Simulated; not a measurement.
# CrCaF6, a composed functional: a self-consistent calculation at fixed positions

Program: an electronic-structure code (development build), plane waves with its own PAW datasets. The cell is strained, with displaced atoms. It was generated, and needn't be a real material.

## Input

Lengths are in Å, energies in eV and positions fractional. Keys for the starting density, mixing and convergence are left out.

```yaml
crystal:
  lattice:
    - [2.482255, 4.562678, -0.091359]
    - [-2.663171, 4.66713, -0.046523]
    - [0.020665, -3.146984, 4.782412]
  atoms:
    - { symbol: Cr, position: [0.000172, 0.028389, 0.054244] }
    - { symbol: Ca, position: [0.462663, 0.555966, 0.51545] }
    - { symbol: F, position: [0.201654, 0.6427, 0.771939] }
    - { symbol: F, position: [0.976721, 0.20544, 0.811676] }
    - { symbol: F, position: [0.602367, 0.925508, 0.735106] }
    - { symbol: F, position: [0.802868, 0.385757, 0.257305] }
    - { symbol: F, position: [0.06878, 0.792422, 0.261236] }
    - { symbol: F, position: [0.423571, 0.069886, 0.253042] }
kpoints:
  mp_grid: { grid: [4, 4, 4], shift: [0.0, 0.0, 0.5] }
magnetization:
  spin_polarized: false
scf:
  occupations: { method: gaussian, width: 0.1717 }
  lower_state_search: "off"
hamiltonian:
  pseudopotentials: { kind: paw }
  xc: { exchange: b88, correlation: pbe }
basis:
  ecutwfc: 420
```

## Result

- Free energy: -10069.5326 eV per cell, -1258.6916 eV per atom (its zero depends on the PAW datasets)
- Energy extrapolated to zero smearing: -10069.4088 eV per cell
- Valence electrons: 66
- k-points at the start of the run: 32
- Spin: not polarised

Electrons near each atom are the smooth valence density's integral over a sphere (radii in Å: Cr 1.40, Ca 1.40, F 0.96). The spheres may overlap, only waves up to 11 Å⁻¹ are summed, and the values aren't ionic charges.

| Atom | Electrons |
|---|---|
| Cr 1 | 14.04 |
| Ca 2 | 8.76 |
| F 3 | 6.68 |
| F 4 | 6.64 |
| F 5 | 6.69 |
| F 6 | 6.72 |
| F 7 | 6.72 |
| F 8 | 6.65 |

Long-wave Fourier components of the smooth valence density, as its integral over the cell times exp(-iG·r), in electrons:

| h k l | d, Å | Re | Im |
|---|---|---|---|
| 0 0 1 | 4.734 | 5.07 | -3.42 |
| 1 1 -1 | 4.425 | 7.65 | 0.61 |
| 0 1 0 | 4.351 | 10.2 | 1.54 |
| 1 0 0 | 4.181 | 9.09 | -2.63 |
| 0 1 -1 | 3.841 | 19.0 | -2.67 |
| 1 1 0 | 3.815 | 16.7 | -3.22 |
| 1 0 -1 | 3.801 | 16.9 | 4.31 |
| 1 1 -2 | 2.855 | 11.6 | 0.20 |
| 0 1 1 | 2.805 | 9.61 | -7.86 |
| 1 0 1 | 2.728 | 16.8 | -2.54 |
| 1 2 -1 | 2.686 | -1.43 | -2.28 |
| 2 1 -1 | 2.593 | -0.06 | 3.89 |
| 1 -1 0 | 2.571 | -2.12 | 4.07 |
| 1 0 -2 | 2.422 | -2.03 | -1.13 |

This state isn't known to be the ground state.
